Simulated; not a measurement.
# C5N2OF3H3, r2SCAN: a self-consistent calculation at fixed positions

Program: an electronic-structure code (development build), plane waves with its own PAW datasets. The system is an isolated atom, molecule or cluster in a periodic box.

## Input

Lengths are in Å, energies in eV and positions fractional. Keys for the starting density, mixing and convergence are left out.

```yaml
crystal:
  lattice:
    - [11.261798, 0.0, 0.0]
    - [0.0, 11.030899, 0.0]
    - [0.0, 0.0, 13.034295]
  atoms:
    - { symbol: C, position: [0.429562641, 0.412070378, 0.504267028] }
    - { symbol: "N", position: [0.42978742, 0.385690518, 0.399465483] }
    - { symbol: "N", position: [0.498246975, 0.443197868, 0.338484304] }
    - { symbol: C, position: [0.574170512, 0.529335019, 0.36460666] }
    - { symbol: C, position: [0.576393752, 0.563912303, 0.473084856] }
    - { symbol: C, position: [0.506970628, 0.505140368, 0.538455262] }
    - { symbol: C, position: [0.501465593, 0.531477797, 0.649363823] }
    - { symbol: O, position: [0.389128129, 0.57685822, 0.684540849] }
    - { symbol: F, position: [0.354581597, 0.353014289, 0.564989825] }
    - { symbol: F, position: [0.644603675, 0.590190654, 0.298755301] }
    - { symbol: F, position: [0.654223533, 0.646985711, 0.499640596] }
    - { symbol: H, position: [0.56694711, 0.606609345, 0.667032915] }
    - { symbol: H, position: [0.536256855, 0.458599212, 0.69990307] }
    - { symbol: H, position: [0.345776467, 0.497347815, 0.701244699] }
kpoints:
  mp_grid: { grid: [1, 1, 1], shift: [0.0, 0.0, 0.0] }
magnetization:
  spin_polarized: false
scf:
  occupations: { method: fermi_dirac }
  lower_state_search: "off"
hamiltonian:
  pseudopotentials: { kind: paw }
  xc: r2scan
basis:
  ecutwfc: 500
```

## Result

- Free energy: -5067.5246 eV per cell, -361.9660 eV per atom (its zero depends on the PAW datasets)
- Energy extrapolated to zero smearing: -5067.5246 eV per cell
- Valence electrons: 60
- k-points at the start of the run: 1
- Spin: not polarised

Electrons near each atom are the smooth valence density's integral over a sphere (radii in Å: C 1.06, N 1.02, O 0.95, F 0.96, H 0.66). The spheres may overlap, only waves up to 11 Å⁻¹ are summed, and the values aren't ionic charges.

| Atom | Electrons |
|---|---|
| C 1 | 5.06 |
| N 2 | 5.55 |
| N 3 | 5.67 |
| C 4 | 5.11 |
| C 5 | 5.18 |
| C 6 | 4.92 |
| C 7 | 4.77 |
| O 8 | 5.90 |
| F 9 | 6.86 |
| F 10 | 6.84 |
| F 11 | 6.89 |
| H 12 | 0.84 |
| H 13 | 0.86 |
| H 14 | 0.92 |

Long-wave Fourier components of the smooth valence density, as its integral over the cell times exp(-iG·r), in electrons:

| h k l | d, Å | Re | Im |
|---|---|---|---|
| 0 0 1 | 13.034 | -41.4 | -2.39 |
| 1 0 0 | 11.262 | -46.2 | 1.49 |
| 0 1 0 | 11.031 | -48.0 | 2.96 |
| 1 0 1 | 8.522 | 42.9 | 1.44 |
| 1 0 -1 | 8.522 | 20.8 | -2.32 |
| 0 1 1 | 8.420 | 31.8 | 2.25 |
| 0 1 -1 | 8.420 | 32.6 | -2.07 |
| 1 1 0 | 7.880 | 24.8 | -2.35 |
| 1 -1 0 | 7.880 | 51.0 | -0.69 |
| 1 1 1 | 6.744 | -21.7 | 1.67 |
| 1 1 -1 | 6.744 | -7.03 | -2.47 |
| 1 -1 1 | 6.744 | -47.6 | -3.72 |
| 1 -1 -1 | 6.744 | -25.9 | 6.75 |
| 0 0 2 | 6.517 | 7.59 | 0.93 |

This state isn't known to be the ground state.
